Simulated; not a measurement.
# Ba2, a composed functional: a self-consistent calculation at fixed positions

Program: an electronic-structure code (development build), plane waves with its own PAW datasets. The cell is a known structure type with other elements put in, at an estimated volume. It was generated, and needn't be a real material.

## Input

Lengths are in Å, energies in eV and positions fractional. Keys for the starting density, mixing and convergence are left out.

```yaml
crystal:
  lattice:
    - [4.576236, 0.0, 0.0]
    - [-2.288118, 3.963137, 0.0]
    - [0.0, 0.0, 7.48549]
  atoms:
    - { symbol: Ba, position: [0.3333, 0.6667, 0.25] }
    - { symbol: Ba, position: [0.6666, 0.3333, 0.75] }
kpoints:
  mp_grid: { grid: [5, 5, 3], shift: [0.0, 0.0, 0.0] }
magnetization:
  spin_polarized: false
scf:
  occupations: { method: methfessel_paxton, width: 0.2657 }
  lower_state_search: "off"
hamiltonian:
  pseudopotentials: { kind: paw }
  xc: { exchange: { pbe: 0.62, slater: 0.38 }, correlation: lda }
basis:
  ecutwfc: 420
```

## Result

- Free energy: -11849.3588 eV per cell, -5924.6794 eV per atom (its zero depends on the PAW datasets)
- Energy extrapolated to zero smearing: -11849.3657 eV per cell
- Valence electrons: 20
- k-points at the start of the run: 18
- Spin: not polarised

Electrons near each atom are the smooth valence density's integral over a sphere (radii in Å: Ba 1.40). The spheres may overlap, only waves up to 11 Å⁻¹ are summed, and the values aren't ionic charges.

| Atom | Electrons |
|---|---|
| Ba 1 | 7.32 |
| Ba 2 | 7.32 |

Long-wave Fourier components of the smooth valence density, as its integral over the cell times exp(-iG·r), in electrons:

| h k l | d, Å | Re | Im |
|---|---|---|---|
| 0 1 0 | 3.963 | -4.97 | 0.00 |
| 1 0 0 | 3.963 | -4.97 | 0.00 |
| 1 -1 0 | 3.963 | -4.97 | 0.00 |
| 0 0 2 | 3.743 | -9.35 | 0.00 |
| 0 1 1 | 3.502 | 7.53 | 0.00 |
| 0 1 -1 | 3.502 | -7.53 | 0.00 |
| 1 0 1 | 3.502 | -7.53 | 0.00 |
| 1 0 -1 | 3.502 | 7.53 | 0.00 |
| 1 -1 1 | 3.502 | 7.53 | 0.00 |
| 1 -1 -1 | 3.502 | -7.53 | 0.00 |
| 0 1 2 | 2.721 | 2.87 | 0.00 |
| 0 1 -2 | 2.721 | 2.87 | 0.00 |
| 1 0 2 | 2.721 | 2.87 | 0.00 |
| 1 0 -2 | 2.721 | 2.87 | 0.00 |

This state isn't known to be the ground state.
